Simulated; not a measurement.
# Ag2Br2, r2SCAN: a self-consistent calculation at fixed positions

Program: an electronic-structure code (development build), plane waves with its own PAW datasets. The cell is strained, with displaced atoms. It was generated, and needn't be a real material.

## Input

Lengths are in Å, energies in eV and positions fractional. Keys for the starting density, mixing and convergence are left out.

```yaml
crystal:
  lattice:
    - [-2.837785, 0.0036, 2.864282]
    - [2.833607, 0.001058, 2.860104]
    - [-0.002542, 5.726506, 0.004659]
  atoms:
    - { symbol: Ag, position: [0.97789, 0.999543, 0.510877] }
    - { symbol: Ag, position: [0.51971, 0.499224, 0.984496] }
    - { symbol: Br, position: [0.995029, 0.974398, 0.979382] }
    - { symbol: Br, position: [0.518264, 0.497558, 0.500605] }
kpoints:
  mp_grid: { grid: [5, 5, 3], shift: [0.0, 0.5, 0.0] }
magnetization:
  spin_polarized: false
scf:
  occupations: { method: fermi_dirac }
  lower_state_search: "off"
hamiltonian:
  pseudopotentials: { kind: paw }
  xc: r2scan
basis:
  ecutwfc: 500
```

## Result

- Free energy: -20795.2974 eV per cell, -5198.8243 eV per atom (its zero depends on the PAW datasets)
- Energy extrapolated to zero smearing: -20795.2974 eV per cell
- Valence electrons: 52
- k-points at the start of the run: 38
- Spin: not polarised

Electrons near each atom are the smooth valence density's integral over a sphere (radii in Å: Ag 1.40, Br 1.40). The spheres may overlap, only waves up to 11 Å⁻¹ are summed, and the values aren't ionic charges.

| Atom | Electrons |
|---|---|
| Ag 1 | 17.93 |
| Ag 2 | 17.91 |
| Br 3 | 6.15 |
| Br 4 | 6.15 |

Long-wave Fourier components of the smooth valence density, as the integral over the cell of the density times exp(-iG·r), in electrons:

| h k l | d, Å | Re | Im |
|---|---|---|---|
| 0 0 1 | 5.726 | -0.09 | 3.51 |
| 1 0 0 | 4.032 | 0.00 | 4.55 |
| 0 1 0 | 4.026 | -0.06 | 0.60 |
| 1 0 1 | 3.300 | -20.3 | -0.45 |
| 0 1 1 | 3.294 | -20.3 | 0.51 |
| 1 0 -1 | 3.294 | -19.7 | -0.52 |
| 0 1 -1 | 3.293 | -20.2 | 0.46 |
| 0 0 2 | 2.863 | 29.3 | 1.34 |
| 1 1 0 | 2.862 | 29.4 | 0.51 |
| 1 -1 0 | 2.836 | 29.2 | -0.56 |
| 1 1 1 | 2.562 | -0.06 | -0.22 |
| 1 1 -1 | 2.558 | -0.01 | -4.44 |
| 1 -1 1 | 2.542 | 0.04 | -0.83 |
| 1 -1 -1 | 2.540 | -0.10 | -5.02 |

This state isn't known to be the ground state.
